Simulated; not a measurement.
# Er2S4Rb2, PBE +U: a self-consistent calculation at fixed positions

Program: an electronic-structure code (development build), plane waves with its own PAW datasets. The cell is a known structure type with other elements put in, at an estimated volume. It was generated, and needn't be a real material.

## Input

Lengths are in Å, energies in eV and positions fractional. Keys for the starting density, mixing and convergence are left out.

```yaml
crystal:
  lattice:
    - [4.00833206, 6.94263208, 0.0]
    - [-2.00416603, 3.47131604, 0.0]
    - [-2.00416603, 1.15710236, 7.59057644]
  atoms:
    - { symbol: Er, position: [0.25, 0.0, 0.5], spin: 3.0 }
    - { symbol: Er, position: [0.75, 0.0, 0.5], spin: -3.0 }
    - { symbol: S, position: [0.11525, 0.539, 0.6915] }
    - { symbol: S, position: [0.61525, 0.539, 0.6915] }
    - { symbol: S, position: [0.38475, 0.461, 0.3085] }
    - { symbol: S, position: [0.88475, 0.461, 0.3085] }
    - { symbol: Rb, position: [0.0, 0.0, 0.0] }
    - { symbol: Rb, position: [0.5, 0.0, 0.0] }
kpoints:
  mp_grid: { grid: [3, 5, 3], shift: [0.0, 0.0, 0.0] }
magnetization:
  spin_polarized: true
scf:
  occupations: { method: fermi_dirac }
hamiltonian:
  pseudopotentials: { kind: paw }
  xc: pbe
  hubbard:
    projectors: all-electron-ortho-atomic
    sites: [{ species: Er, l: f, u_eff: 2.32 }]
basis:
  ecutwfc: 420
```

## Result

- Free energy: -34330.9260 eV per cell, -4291.3658 eV per atom (its zero depends on the PAW datasets)
- Energy extrapolated to zero smearing: -34330.9194 eV per cell
- Valence electrons: 86
- k-points at the start of the run: 23
- Spin: collinear
- Total spin moment of the cell: about 0.0 μB

Electrons near each atom are the smooth valence density's integral over a sphere (radii in Å: Er 1.40, S 1.32, Rb 1.40). The spheres may overlap, only waves up to 11 Å⁻¹ are summed, and the values aren't ionic charges. The spin moments are the program's own, from other spheres that don't overlap.

| Atom | Electrons | Spin moment, μB |
|---|---|---|
| Er 1 | 19.81 | 2.90 |
| Er 2 | 19.81 | -2.90 |
| S 3 | 5.40 | 0.01 |
| S 4 | 5.40 | -0.01 |
| S 5 | 5.40 | 0.01 |
| S 6 | 5.40 | -0.01 |
| Rb 7 | 7.49 | 0.00 |
| Rb 8 | 7.49 | 0.00 |

Long-wave Fourier components of the smooth valence density, as its integral over the cell times exp(-iG·r), in electrons:

| h k l | d, Å | Re | Im |
|---|---|---|---|
| 0 0 1 | 7.591 | -32.7 | 0.00 |
| 0 0 2 | 3.795 | 32.2 | 0.00 |
| 2 0 0 | 3.432 | -19.6 | 0.00 |
| 0 1 1 | 3.432 | -19.6 | 0.00 |
| 2 1 0 | 3.432 | -19.6 | 0.00 |
| 2 0 -1 | 3.320 | 27.7 | 0.00 |
| 0 1 0 | 3.320 | 27.7 | 0.00 |
| 2 1 1 | 3.320 | 27.7 | 0.00 |
| 0 1 2 | 2.964 | 46.1 | 0.00 |
| 2 1 -1 | 2.964 | 46.1 | 0.00 |
| 2 0 1 | 2.964 | 46.1 | 0.00 |
| 2 0 -2 | 2.761 | -14.5 | 0.00 |
| 0 1 -1 | 2.761 | -14.5 | 0.00 |
| 2 1 2 | 2.761 | -14.5 | 0.00 |

This state isn't known to be the ground state. An open f shell has many self-consistent states, and a run often ends in a higher one.
